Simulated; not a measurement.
# GeS, r2SCAN: a self-consistent calculation at fixed positions

Program: an electronic-structure code (development build), plane waves with its own PAW datasets. The cell is a known structure type with other elements put in, at an estimated volume. It was generated, and needn't be a real material.

## Input

Lengths are in Å, energies in eV and positions fractional. Keys for the starting density, mixing and convergence are left out.

```yaml
crystal:
  lattice:
    - [0.0, 2.635219, 2.635219]
    - [2.635219, 0.0, 2.635219]
    - [2.635219, 2.635219, 0.0]
  atoms:
    - { symbol: Ge, position: [0.0, 0.0, 0.0] }
    - { symbol: S, position: [0.5, 0.5, 0.5] }
kpoints:
  mp_grid: { grid: [6, 6, 6], shift: [0.0, 0.0, 0.0] }
magnetization:
  spin_polarized: false
scf:
  occupations: { method: fermi_dirac }
  lower_state_search: "off"
hamiltonian:
  pseudopotentials: { kind: paw }
  xc: r2scan
basis:
  ecutwfc: 500
```

## Result

- Free energy: -5208.9609 eV per cell, -2604.4805 eV per atom (its zero depends on the PAW datasets)
- Energy extrapolated to zero smearing: -5208.9585 eV per cell
- Valence electrons: 20
- k-points at the start of the run: 16
- Spin: not polarised

Electrons near each atom are the smooth valence density's integral over a sphere (radii in Å: Ge 1.40, S 1.32). The spheres may overlap, only waves up to 11 Å⁻¹ are summed, and the values aren't ionic charges.

| Atom | Electrons |
|---|---|
| Ge 1 | 12.79 |
| S 2 | 5.38 |

Long-wave Fourier components of the smooth valence density, as the integral over the cell of the density times exp(-iG·r), in electrons:

| h k l | d, Å | Re | Im |
|---|---|---|---|
| 0 0 1 | 3.043 | 6.99 | 0.00 |
| 0 1 0 | 3.043 | 6.99 | 0.00 |
| 1 0 0 | 3.043 | 6.99 | 0.00 |
| 1 1 1 | 3.043 | 6.99 | 0.00 |
| 0 1 1 | 2.635 | 10.9 | 0.00 |
| 1 0 1 | 2.635 | 10.9 | 0.00 |
| 1 1 0 | 2.635 | 10.9 | 0.00 |
| 0 1 -1 | 1.863 | 7.41 | 0.00 |
| 1 0 -1 | 1.863 | 7.41 | 0.00 |
| 1 1 2 | 1.863 | 7.41 | 0.00 |
| 1 2 1 | 1.863 | 7.41 | 0.00 |
| 1 -1 0 | 1.863 | 7.41 | 0.00 |
| 2 1 1 | 1.863 | 7.41 | 0.00 |
| 0 1 2 | 1.589 | 5.92 | 0.00 |

This state isn't known to be the ground state.
